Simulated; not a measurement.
# Cs2SnCl6, PBE: a self-consistent calculation at fixed positions

Program: an electronic-structure code (development build), plane waves with its own PAW datasets. The cell matches entry 1010400 of the Crystallography Open Database, at 1.003 times its volume per atom.

## Input

Lengths are in Å, energies in eV and positions fractional. Keys for the starting density, mixing and convergence are left out.

```yaml
crystal:
  lattice:
    - [0.0, 5.178742, 5.178742]
    - [5.178742, 0.0, 5.178742]
    - [5.178742, 5.178742, 0.0]
  atoms:
    - { symbol: Cs, position: [0.25, 0.25, 0.25] }
    - { symbol: Cs, position: [0.75, 0.75, 0.75] }
    - { symbol: Sn, position: [0.0, 0.0, 0.0] }
    - { symbol: Cl, position: [0.76, 0.24, 0.24] }
    - { symbol: Cl, position: [0.24, 0.76, 0.24] }
    - { symbol: Cl, position: [0.24, 0.76, 0.76] }
    - { symbol: Cl, position: [0.76, 0.24, 0.76] }
    - { symbol: Cl, position: [0.24, 0.24, 0.76] }
    - { symbol: Cl, position: [0.76, 0.76, 0.24] }
kpoints:
  mp_grid: { grid: [3, 3, 3], shift: [0.0, 0.0, 0.0] }
magnetization:
  spin_polarized: false
scf:
  occupations: { method: fermi_dirac }
  lower_state_search: "off"
hamiltonian:
  pseudopotentials: { kind: paw }
  xc: pbe
basis:
  ecutwfc: 420
```

## Result

- Free energy: -23856.4007 eV per cell, -2650.7112 eV per atom (its zero depends on the PAW datasets)
- Energy extrapolated to zero smearing: -23856.4007 eV per cell
- Valence electrons: 74
- k-points at the start of the run: 4
- Spin: not polarised

Electrons near each atom are the smooth valence density's integral over a sphere (radii in Å: Cs 1.40, Sn 1.40, Cl 1.28). The spheres may overlap, only waves up to 11 Å⁻¹ are summed, and the values aren't ionic charges.

| Atom | Electrons |
|---|---|
| Cs 1 | 6.69 |
| Cs 2 | 6.69 |
| Sn 3 | 12.18 |
| Cl 4 | 6.21 |
| Cl 5 | 6.21 |
| Cl 6 | 6.21 |
| Cl 7 | 6.21 |
| Cl 8 | 6.21 |
| Cl 9 | 6.21 |

Long-wave Fourier components of the smooth valence density, as its integral over the cell times exp(-iG·r), in electrons:

| h k l | d, Å | Re | Im |
|---|---|---|---|
| 0 0 1 | 5.980 | 13.9 | 0.00 |
| 0 1 0 | 5.980 | 13.9 | 0.00 |
| 1 0 0 | 5.980 | 13.9 | 0.00 |
| 1 1 1 | 5.980 | 13.9 | 0.00 |
| 0 1 1 | 5.179 | 10.4 | 0.00 |
| 1 0 1 | 5.179 | 10.4 | 0.00 |
| 1 1 0 | 5.179 | 10.4 | 0.00 |
| 0 1 -1 | 3.662 | 8.80 | 0.00 |
| 1 0 -1 | 3.662 | 8.80 | 0.00 |
| 1 1 2 | 3.662 | 8.80 | 0.00 |
| 1 2 1 | 3.662 | 8.80 | 0.00 |
| 1 -1 0 | 3.662 | 8.80 | 0.00 |
| 2 1 1 | 3.662 | 8.80 | 0.00 |
| 0 1 2 | 3.123 | 7.81 | 0.00 |

This state isn't known to be the ground state.
